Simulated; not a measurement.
# Pb2O7N2Na2, PBE: a self-consistent calculation at fixed positions

Program: an electronic-structure code (development build), plane waves with its own PAW datasets. The cell is a known structure type with other elements put in, then strained and with its atoms displaced. It was generated, and needn't be a real material.

## Input

Lengths are in Å, energies in eV and positions fractional. Keys for the starting density, mixing and convergence are left out.

```yaml
crystal:
  lattice:
    - [-5.596515, 0.220786, -0.035415]
    - [0.033618, -0.148586, 5.087748]
    - [-0.304668, 7.644545, 2.315957]
  atoms:
    - { symbol: Pb, position: [0.00892, 0.109562, 0.758849] }
    - { symbol: Pb, position: [0.001009, 0.887602, 0.246664] }
    - { symbol: O, position: [0.491086, 0.288486, 0.774102] }
    - { symbol: O, position: [0.501806, 0.055901, 0.233919] }
    - { symbol: O, position: [0.291247, 0.662898, 0.625929] }
    - { symbol: O, position: [0.708233, 0.303855, 0.372829] }
    - { symbol: O, position: [0.712638, 0.688934, 0.622203] }
    - { symbol: O, position: [0.293849, 0.300445, 0.378597] }
    - { symbol: "N", position: [0.506733, 0.557691, 0.673688] }
    - { symbol: "N", position: [0.491363, 0.2353, 0.331542] }
    - { symbol: Na, position: [0.735889, 0.777378, 0.005753] }
    - { symbol: Na, position: [0.240034, 0.758822, 0.99787] }
    - { symbol: O, position: [0.005593, 0.274221, 0.001027] }
kpoints:
  mp_grid: { grid: [3, 4, 3], shift: [0.5, 0.0, 0.0] }
magnetization:
  spin_polarized: false
scf:
  occupations: { method: fermi_dirac }
  lower_state_search: "off"
hamiltonian:
  pseudopotentials: { kind: paw }
  xc: pbe
basis:
  ecutwfc: 420
```

## Result

- Free energy: -31511.3796 eV per cell, -2423.9523 eV per atom (its zero depends on the PAW datasets)
- Energy extrapolated to zero smearing: -31511.3215 eV per cell
- Valence electrons: 98
- k-points at the start of the run: 19
- Spin: not polarised

Electrons near each atom are the smooth valence density's integral over a sphere (radii in Å: Pb 1.40, O 0.95, N 1.02, Na 1.40). The spheres may overlap, only waves up to 11 Å⁻¹ are summed, and the values aren't ionic charges.

| Atom | Electrons |
|---|---|
| Pb 1 | 11.89 |
| Pb 2 | 11.88 |
| O 3 | 5.68 |
| O 4 | 5.78 |
| O 5 | 5.70 |
| O 6 | 5.74 |
| O 7 | 5.79 |
| O 8 | 5.99 |
| N 9 | 5.82 |
| N 10 | 6.29 |
| Na 11 | 8.41 |
| Na 12 | 8.45 |
| O 13 | 5.48 |

Long-wave Fourier components of the smooth valence density, as its integral over the cell times exp(-iG·r), in electrons:

| h k l | d, Å | Re | Im |
|---|---|---|---|
| 0 0 1 | 7.691 | 4.23 | -0.18 |
| 1 0 0 | 5.582 | 3.09 | -1.13 |
| 0 1 0 | 4.910 | 9.31 | -0.36 |
| 0 1 1 | 4.743 | 7.58 | -0.64 |
| 1 0 1 | 4.701 | 13.7 | -0.18 |
| 1 0 -1 | 4.354 | 11.1 | -0.34 |
| 0 0 2 | 3.845 | -11.9 | 0.80 |
| 1 -1 0 | 3.752 | 15.5 | -3.22 |
| 0 1 -1 | 3.718 | 10.5 | 19.2 |
| 1 1 1 | 3.644 | 12.4 | 3.58 |
| 1 1 0 | 3.625 | 12.8 | 5.11 |
| 1 -1 -1 | 3.586 | 11.7 | -3.55 |
| 0 1 2 | 3.509 | 9.51 | 19.0 |
| 1 0 2 | 3.293 | 1.93 | 0.18 |

This state isn't known to be the ground state.
